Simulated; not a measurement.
# Ba2S6Zr2, a composed functional: a self-consistent calculation at fixed positions

Program: an electronic-structure code (development build), plane waves with its own PAW datasets. The cell is a known structure type with other elements put in, at an estimated volume. It was generated, and needn't be a real material.

## Input

Lengths are in Å, energies in eV and positions fractional. Keys for the starting density, mixing and convergence are left out.

```yaml
crystal:
  lattice:
    - [6.768335, 0.0, 0.0]
    - [-3.384167, 5.86155, 0.0]
    - [0.0, 0.0, 5.678836]
  atoms:
    - { symbol: Ba, position: [0.3333, 0.6667, 0.75] }
    - { symbol: Ba, position: [0.6666, 0.3333, 0.25] }
    - { symbol: S, position: [0.1686, 0.3372, 0.25] }
    - { symbol: S, position: [0.8314, 0.1686, 0.75] }
    - { symbol: S, position: [0.6628, 0.8314, 0.25] }
    - { symbol: S, position: [0.8314, 0.6628, 0.75] }
    - { symbol: S, position: [0.1686, 0.8314, 0.25] }
    - { symbol: S, position: [0.3372, 0.1686, 0.75] }
    - { symbol: Zr, position: [0.0, 0.0, 0.0] }
    - { symbol: Zr, position: [0.0, 0.0, 0.5] }
kpoints:
  mp_grid: { grid: [3, 3, 3], shift: [0.0, 0.0, 0.5] }
magnetization:
  spin_polarized: false
scf:
  occupations: { method: gaussian, width: 0.1127 }
  lower_state_search: "off"
hamiltonian:
  pseudopotentials: { kind: paw }
  xc: { exchange: { slater: 0.82, rpw86: 0.18 }, correlation: lyp }
basis:
  ecutwfc: 420
```

## Result

- Free energy: -24865.7212 eV per cell, -2486.5721 eV per atom (its zero depends on the PAW datasets)
- Energy extrapolated to zero smearing: -24865.7158 eV per cell
- Valence electrons: 80
- k-points at the start of the run: 8
- Spin: not polarised

Electrons near each atom are the smooth valence density's integral over a sphere (radii in Å: Ba 1.40, S 1.32, Zr 1.40). The spheres may overlap, only waves up to 11 Å⁻¹ are summed, and the values aren't ionic charges.

| Atom | Electrons |
|---|---|
| Ba 1 | 7.29 |
| Ba 2 | 7.29 |
| S 3 | 5.46 |
| S 4 | 5.46 |
| S 5 | 5.46 |
| S 6 | 5.46 |
| S 7 | 5.46 |
| S 8 | 5.46 |
| Zr 9 | 10.57 |
| Zr 10 | 10.57 |

Long-wave Fourier components of the smooth valence density, as its integral over the cell times exp(-iG·r), in electrons:

| h k l | d, Å | Re | Im |
|---|---|---|---|
| 1 0 0 | 5.862 | 16.7 | 0.00 |
| 1 -1 0 | 5.862 | 16.7 | 0.00 |
| 0 1 0 | 5.862 | 16.7 | 0.00 |
| 1 0 1 | 4.079 | 2.16 | 0.00 |
| 1 0 -1 | 4.079 | -2.16 | 0.00 |
| 1 -1 1 | 4.079 | -2.16 | 0.00 |
| 1 -1 -1 | 4.079 | 2.16 | 0.00 |
| 0 1 1 | 4.079 | -2.16 | 0.00 |
| 0 1 -1 | 4.079 | 2.16 | 0.00 |
| 2 -1 0 | 3.384 | 15.3 | 0.01 |
| 1 1 0 | 3.384 | 15.3 | 0.00 |
| 1 -2 0 | 3.384 | 15.3 | 0.00 |
| 2 0 0 | 2.931 | 0.64 | 0.00 |
| 2 -2 0 | 2.931 | 0.64 | 0.00 |

This state isn't known to be the ground state.
